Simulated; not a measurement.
# Ag4Hg4In2N6Cl6, a composed functional: a self-consistent calculation at fixed positions

Program: an electronic-structure code (development build), plane waves with its own PAW datasets. The cell is a stack of two films. It was generated, and needn't be a real material.

## Input

Lengths are in Å, energies in eV and positions fractional. Keys for the starting density, mixing and convergence are left out.

```yaml
crystal:
  lattice:
    - [5.777892, 0.079998, 0.087021]
    - [-0.079998, -5.58733, -0.038224]
    - [0.290303, 0.127517, 18.770565]
  atoms:
    - { symbol: Ag, position: [0.204743, 0.711247, 0.248383] }
    - { symbol: Ag, position: [0.648901, 0.718496, 0.118369] }
    - { symbol: Ag, position: [0.656644, 0.250135, 0.247666] }
    - { symbol: Ag, position: [0.206031, 0.259113, 0.117407] }
    - { symbol: Hg, position: [0.433857, 0.979698, 0.032755] }
    - { symbol: In, position: [0.937008, 0.989038, 0.186415] }
    - { symbol: In, position: [0.934719, 0.489676, 0.037625] }
    - { symbol: Hg, position: [0.425458, 0.163363, 0.47092] }
    - { symbol: Hg, position: [0.428707, 0.150437, 0.69578] }
    - { symbol: Hg, position: [0.429785, 0.169585, 0.919415] }
    - { symbol: "N", position: [0.160749, 0.415172, 0.469261] }
    - { symbol: "N", position: [0.163565, 0.43195, 0.692613] }
    - { symbol: "N", position: [0.179582, 0.410173, 0.921615] }
    - { symbol: "N", position: [0.675423, 0.910414, 0.46523] }
    - { symbol: "N", position: [0.67428, 0.911828, 0.692684] }
    - { symbol: "N", position: [0.676887, 0.924731, 0.920482] }
    - { symbol: Cl, position: [0.670086, 0.429265, 0.352856] }
    - { symbol: Cl, position: [0.673254, 0.439738, 0.579602] }
    - { symbol: Cl, position: [0.668165, 0.417824, 0.804799] }
    - { symbol: Cl, position: [0.17054, 0.917311, 0.355366] }
    - { symbol: Cl, position: [0.178548, 0.915226, 0.581722] }
    - { symbol: Cl, position: [0.17619, 0.911455, 0.807303] }
kpoints:
  mp_grid: { grid: [3, 3, 1], shift: [0.5, 0.0, 0.0] }
magnetization:
  spin_polarized: false
scf:
  occupations: { method: fermi_dirac, width: 0.1274 }
  lower_state_search: "off"
hamiltonian:
  pseudopotentials: { kind: paw }
  xc:
    exchange: { pbe: { weight: 1.0, kappa: 0.888, mu: 0.2088 } }
    correlation: pbesol
basis:
  ecutwfc: 420
```

## Result

- Free energy: -105584.8757 eV per cell, -4799.3125 eV per atom (its zero depends on the PAW datasets)
- Energy extrapolated to zero smearing: -105584.1122 eV per cell
- Valence electrons: 254
- k-points at the start of the run: 5
- Spin: not polarised

Electrons near each atom are the smooth valence density's integral over a sphere (radii in Å: Ag 1.40, Hg 1.40, In 1.40, N 1.02, Cl 1.28). The spheres may overlap, only waves up to 11 Å⁻¹ are summed, and the values aren't ionic charges.

| Atom | Electrons |
|---|---|
| Ag 1 | 18.01 |
| Ag 2 | 18.14 |
| Ag 3 | 18.15 |
| Ag 4 | 18.16 |
| Hg 5 | 18.79 |
| In 6 | 11.67 |
| In 7 | 11.36 |
| Hg 8 | 18.62 |
| Hg 9 | 18.58 |
| Hg 10 | 18.99 |
| N 11 | 4.20 |
| N 12 | 4.12 |
| N 13 | 4.39 |
| N 14 | 4.24 |
| N 15 | 4.27 |
| N 16 | 4.38 |
| Cl 17 | 6.22 |
| Cl 18 | 5.95 |
| Cl 19 | 5.99 |
| Cl 20 | 6.16 |
| Cl 21 | 5.97 |
| Cl 22 | 5.99 |

Long-wave Fourier components of the smooth valence density, as its integral over the cell times exp(-iG·r), in electrons:

| h k l | d, Å | Re | Im |
|---|---|---|---|
| 0 0 1 | 18.763 | 35.8 | -36.3 |
| 0 0 2 | 9.381 | 0.05 | -32.0 |
| 0 0 3 | 6.254 | -7.39 | -6.19 |
| 1 0 0 | 5.774 | -51.9 | -25.6 |
| 0 1 0 | 5.585 | 35.0 | -40.1 |
| 1 0 1 | 5.566 | 9.04 | -18.9 |
| 1 0 -1 | 5.472 | -8.71 | 19.4 |
| 0 1 -1 | 5.372 | -13.8 | -1.67 |
| 0 1 1 | 5.334 | 20.4 | 13.1 |
| 1 0 2 | 4.985 | -14.2 | -17.3 |
| 1 0 -2 | 4.852 | -21.4 | -0.57 |
| 0 1 -2 | 4.827 | -2.73 | -8.75 |
| 0 1 2 | 4.772 | 17.0 | -10.2 |
| 0 0 4 | 4.691 | 16.1 | 23.7 |

This state isn't known to be the ground state.
